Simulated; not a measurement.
# Y8Sb6, a composed functional: a self-consistent calculation at fixed positions

Program: an electronic-structure code (development build), plane waves with its own PAW datasets. The cell matches entry 1538040 of the Crystallography Open Database, at 0.971 times its volume per atom.

## Input

Lengths are in Å, energies in eV and positions fractional. Keys for the starting density, mixing and convergence are left out.

```yaml
crystal:
  lattice:
    - [-4.48054838, 4.48054838, 4.48054838]
    - [4.48054838, -4.48054838, 4.48054838]
    - [4.48054838, 4.48054838, -4.48054838]
  atoms:
    - { symbol: "Y", position: [0.148, 0.148, 0.148] }
    - { symbol: "Y", position: [0.852, 0.5, 0.0] }
    - { symbol: "Y", position: [0.5, 0.0, 0.352] }
    - { symbol: "Y", position: [0.0, 0.852, 0.5] }
    - { symbol: "Y", position: [0.352, 0.5, 0.0] }
    - { symbol: "Y", position: [0.648, 0.648, 0.648] }
    - { symbol: "Y", position: [0.0, 0.352, 0.5] }
    - { symbol: "Y", position: [0.5, 0.0, 0.852] }
    - { symbol: Sb, position: [0.25, 0.625, 0.375] }
    - { symbol: Sb, position: [0.375, 0.25, 0.625] }
    - { symbol: Sb, position: [0.75, 0.875, 0.125] }
    - { symbol: Sb, position: [0.125, 0.75, 0.875] }
    - { symbol: Sb, position: [0.625, 0.375, 0.25] }
    - { symbol: Sb, position: [0.875, 0.125, 0.75] }
kpoints:
  mp_grid: { grid: [3, 3, 3], shift: [0.5, 0.5, 0.5] }
magnetization:
  spin_polarized: false
scf:
  occupations: { method: fermi_dirac }
  lower_state_search: "off"
hamiltonian:
  pseudopotentials: { kind: paw }
  xc:
    exchange: { pbe: { weight: 1.0, kappa: 1.195, mu: 0.2623 } }
    correlation: lda
basis:
  ecutwfc: 420
```

## Result

- Free energy: -70926.0680 eV per cell, -5066.1477 eV per atom (its zero depends on the PAW datasets)
- Energy extrapolated to zero smearing: -70925.8454 eV per cell
- Valence electrons: 178
- k-points at the start of the run: 4
- Spin: not polarised

Electrons near each atom are the smooth valence density's integral over a sphere (radii in Å: Y 1.40, Sb 1.40). The spheres may overlap, only waves up to 11 Å⁻¹ are summed, and the values aren't ionic charges.

| Atom | Electrons |
|---|---|
| Y 1 | 8.99 |
| Y 2 | 8.99 |
| Y 3 | 8.99 |
| Y 4 | 8.99 |
| Y 5 | 8.99 |
| Y 6 | 8.99 |
| Y 7 | 8.99 |
| Y 8 | 8.99 |
| Sb 9 | 13.45 |
| Sb 10 | 13.45 |
| Sb 11 | 13.45 |
| Sb 12 | 13.45 |
| Sb 13 | 13.45 |
| Sb 14 | 13.45 |

Long-wave Fourier components of the smooth valence density, as its integral over the cell times exp(-iG·r), in electrons:

| h k l | d, Å | Re | Im |
|---|---|---|---|
| 2 0 -1 | 3.658 | 4.29 | -17.1 |
| 2 -1 0 | 3.658 | -4.29 | 17.1 |
| 2 -1 -1 | 3.658 | -4.29 | 17.1 |
| 0 1 1 | 3.658 | 4.29 | 17.1 |
| 0 1 -2 | 3.658 | 4.29 | 17.1 |
| 0 2 -1 | 3.658 | -4.29 | 17.1 |
| 1 0 1 | 3.658 | 4.29 | 17.1 |
| 1 0 -2 | 3.658 | -4.29 | -17.1 |
| 1 1 0 | 3.658 | 4.29 | 17.1 |
| 1 1 -2 | 3.658 | -4.29 | -17.1 |
| 1 -2 0 | 3.658 | 4.29 | 17.1 |
| 1 -2 1 | 3.658 | -4.29 | -17.1 |
| 0 0 2 | 3.168 | -2.73 | 0.00 |
| 0 2 0 | 3.168 | -2.73 | 0.00 |

This state isn't known to be the ground state.
